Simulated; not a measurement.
# YCl5LiCs2, PBE: a self-consistent calculation at fixed positions

Program: an electronic-structure code (development build), plane waves with its own PAW datasets. The cell is a crystal's, with a point defect. It was generated, and needn't be a real material.

## Input

Lengths are in Å, energies in eV and positions fractional. Keys for the starting density, mixing and convergence are left out.

```yaml
crystal:
  lattice:
    - [-0.016239, 5.29942, 5.373969]
    - [5.281589, -0.038964, 5.396694]
    - [5.208722, 5.249277, 0.033904]
  atoms:
    - { symbol: "Y", position: [0.01636, 0.012428, 0.992604] }
    - { symbol: Cl, position: [0.756482, 0.245628, 0.231988] }
    - { symbol: Cl, position: [0.246357, 0.759436, 0.252623] }
    - { symbol: Cl, position: [0.248066, 0.753741, 0.743004] }
    - { symbol: Cl, position: [0.761485, 0.256303, 0.718154] }
    - { symbol: Cl, position: [0.766699, 0.745588, 0.249305] }
    - { symbol: Li, position: [0.523746, 0.515507, 0.493468] }
    - { symbol: Cs, position: [0.261783, 0.263622, 0.234556] }
    - { symbol: Cs, position: [0.760587, 0.747699, 0.755293] }
kpoints:
  mp_grid: { grid: [3, 3, 3], shift: [0.0, 0.5, 0.0] }
magnetization:
  spin_polarized: false
scf:
  occupations: { method: fermi_dirac }
  lower_state_search: "off"
hamiltonian:
  pseudopotentials: { kind: paw }
  xc: pbe
basis:
  ecutwfc: 420
```

## Result

- Free energy: -20809.2845 eV per cell, -2312.1427 eV per atom (its zero depends on the PAW datasets)
- Energy extrapolated to zero smearing: -20809.2342 eV per cell
- Valence electrons: 67
- k-points at the start of the run: 14
- Spin: not polarised

Electrons near each atom are the smooth valence density's integral over a sphere (radii in Å: Y 1.40, Cl 1.28, Li 1.40, Cs 1.40). The spheres may overlap, only waves up to 11 Å⁻¹ are summed, and the values aren't ionic charges.

| Atom | Electrons |
|---|---|
| Y 1 | 8.80 |
| Cl 2 | 6.26 |
| Cl 3 | 6.24 |
| Cl 4 | 6.23 |
| Cl 5 | 6.22 |
| Cl 6 | 6.23 |
| Li 7 | 2.49 |
| Cs 8 | 6.68 |
| Cs 9 | 6.68 |

Long-wave Fourier components of the smooth valence density, as its integral over the cell times exp(-iG·r), in electrons:

| h k l | d, Å | Re | Im |
|---|---|---|---|
| 0 1 0 | 6.177 | 5.85 | 5.60 |
| 1 0 0 | 6.142 | 7.71 | 5.42 |
| 1 1 1 | 6.116 | 6.06 | 5.39 |
| 0 0 1 | 6.064 | 6.20 | -5.68 |
| 1 1 0 | 5.368 | 15.2 | -1.31 |
| 1 0 1 | 5.293 | 4.08 | -0.89 |
| 0 1 1 | 5.253 | 4.08 | -0.61 |
| 1 2 1 | 3.775 | 12.1 | -3.66 |
| 2 1 1 | 3.773 | 12.1 | -2.15 |
| 0 1 -1 | 3.765 | 12.3 | -1.15 |
| 1 -1 0 | 3.760 | 3.31 | -1.26 |
| 1 0 -1 | 3.734 | 12.0 | -1.87 |
| 1 1 2 | 3.697 | 3.48 | -3.90 |
| 1 2 0 | 3.239 | 4.23 | -4.74 |

This state isn't known to be the ground state.
